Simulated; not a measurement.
# Sc4Ru4, PBE: a self-consistent calculation at fixed positions

Program: an electronic-structure code (development build), plane waves with its own PAW datasets. The cell is disordered. It was generated, and needn't be a real material.

## Input

Lengths are in Å, energies in eV and positions fractional. Keys for the starting density, mixing and convergence are left out.

```yaml
crystal:
  lattice:
    - [3.883074, -0.012842, 0.103225]
    - [1.200824, 5.671941, -0.707003]
    - [-0.065603, -0.430827, 6.547266]
  atoms:
    - { symbol: Sc, position: [0.314069, 0.78084, 0.478926] }
    - { symbol: Sc, position: [0.380049, 0.668035, 0.913481] }
    - { symbol: Sc, position: [0.633069, 0.271262, 0.103473] }
    - { symbol: Sc, position: [0.998681, 0.32586, 0.759646] }
    - { symbol: Ru, position: [0.709187, 0.093673, 0.445855] }
    - { symbol: Ru, position: [0.098295, 0.37391, 0.376133] }
    - { symbol: Ru, position: [0.85781, 0.704921, 0.191698] }
    - { symbol: Ru, position: [0.812377, 0.917412, 0.780441] }
kpoints:
  mp_grid: { grid: [5, 3, 3], shift: [0.0, 0.5, 0.5] }
magnetization:
  spin_polarized: false
scf:
  occupations: { method: fermi_dirac }
  lower_state_search: "off"
hamiltonian:
  pseudopotentials: { kind: paw }
  xc: pbe
basis:
  ecutwfc: 420
```

## Result

- Free energy: -32056.9243 eV per cell, -4007.1155 eV per atom (its zero depends on the PAW datasets)
- Energy extrapolated to zero smearing: -32056.7833 eV per cell
- Valence electrons: 108
- k-points at the start of the run: 23
- Spin: not polarised

Electrons near each atom are the smooth valence density's integral over a sphere (radii in Å: Sc 1.40, Ru 1.40). The spheres may overlap, only waves up to 11 Å⁻¹ are summed, and the values aren't ionic charges.

| Atom | Electrons |
|---|---|
| Sc 1 | 9.88 |
| Sc 2 | 9.92 |
| Sc 3 | 9.90 |
| Sc 4 | 9.83 |
| Ru 5 | 15.38 |
| Ru 6 | 15.33 |
| Ru 7 | 15.34 |
| Ru 8 | 15.27 |

Long-wave Fourier components of the smooth valence density, as its integral over the cell times exp(-iG·r), in electrons:

| h k l | d, Å | Re | Im |
|---|---|---|---|
| 0 0 1 | 6.436 | -8.85 | -6.66 |
| 0 1 0 | 5.615 | 1.76 | 2.38 |
| 0 1 -1 | 4.707 | -5.31 | -1.77 |
| 0 1 1 | 3.876 | -11.8 | 19.7 |
| 1 0 0 | 3.801 | 12.3 | 17.8 |
| 1 1 0 | 3.500 | -3.28 | 15.1 |
| 1 0 1 | 3.356 | -3.62 | 6.07 |
| 0 0 2 | 3.218 | -4.31 | 15.7 |
| 1 0 -1 | 3.195 | -6.97 | 5.60 |
| 1 1 -1 | 3.168 | 0.28 | -9.52 |
| 0 1 -2 | 3.060 | -0.12 | -4.43 |
| 1 1 1 | 2.989 | 8.52 | 9.28 |
| 1 -1 0 | 2.884 | -10.1 | 21.3 |
| 0 2 0 | 2.808 | -17.5 | 7.19 |

This state isn't known to be the ground state.
